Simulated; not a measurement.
# Se4Ho2, a composed functional: a self-consistent calculation at fixed positions

Program: an electronic-structure code (development build), plane waves with its own PAW datasets. The cell is a known structure type with other elements put in, at an estimated volume. It was generated, and needn't be a real material.

## Input

Lengths are in Å, energies in eV and positions fractional. Keys for the starting density, mixing and convergence are left out.

```yaml
crystal:
  lattice:
    - [4.067954, 0.0, 0.0]
    - [0.0, 4.067954, 0.0]
    - [0.0, 0.0, 8.311696]
  atoms:
    - { symbol: Se, position: [0.0, 0.0, 0.0] }
    - { symbol: Se, position: [0.5, 0.5, 0.0] }
    - { symbol: Se, position: [0.5, 0.0, 0.63] }
    - { symbol: Se, position: [0.0, 0.5, 0.37] }
    - { symbol: Ho, position: [0.5, 0.0, 0.27] }
    - { symbol: Ho, position: [0.0, 0.5, 0.73] }
kpoints:
  mp_grid: { grid: [5, 5, 2], shift: [0.0, 0.0, 0.0] }
magnetization:
  spin_polarized: false
scf:
  occupations: { method: fermi_dirac, width: 0.0122 }
  lower_state_search: standard
hamiltonian:
  pseudopotentials: { kind: paw }
  xc: { exchange: r2scan, correlation: pbesol }
basis:
  ecutwfc: 500
```

## Result

- Free energy: -44624.4922 eV per cell, -7437.4154 eV per atom (its zero depends on the PAW datasets)
- Energy extrapolated to zero smearing: -44624.4754 eV per cell
- Valence electrons: 106
- k-points at the start of the run: 26 (the crystal's symmetry wasn't imposed)
- Spin: not polarised

Electrons near each atom are the smooth valence density's integral over a sphere (radii in Å: Se 1.40, Ho 1.40). The spheres may overlap, only waves up to 11 Å⁻¹ are summed, and the values aren't ionic charges.

| Atom | Electrons |
|---|---|
| Se 1 | 14.99 |
| Se 2 | 14.98 |
| Se 3 | 15.14 |
| Se 4 | 15.14 |
| Ho 5 | 18.76 |
| Ho 6 | 18.76 |

Long-wave Fourier components of the smooth valence density, as its integral over the cell times exp(-iG·r), in electrons:

| h k l | d, Å | Re | Im |
|---|---|---|---|
| 0 0 1 | 8.312 | 4.50 | 0.00 |
| 0 0 2 | 4.156 | -7.23 | 0.00 |
| 0 1 1 | 3.654 | 0.00 | -12.2 |
| 0 1 -1 | 3.654 | 0.00 | 12.2 |
| 1 0 1 | 3.654 | 0.00 | 12.2 |
| 1 0 -1 | 3.654 | 0.00 | -12.2 |
| 0 1 2 | 2.907 | 0.01 | -14.9 |
| 0 1 -2 | 2.907 | 0.01 | 14.9 |
| 1 0 2 | 2.907 | 0.01 | 14.9 |
| 1 0 -2 | 2.907 | 0.01 | -14.9 |
| 1 1 0 | 2.877 | -26.3 | 0.00 |
| 1 -1 0 | 2.877 | -26.3 | 0.00 |
| 0 0 3 | 2.771 | 45.6 | 0.00 |
| 1 1 1 | 2.718 | 37.5 | 0.00 |

This state isn't known to be the ground state.
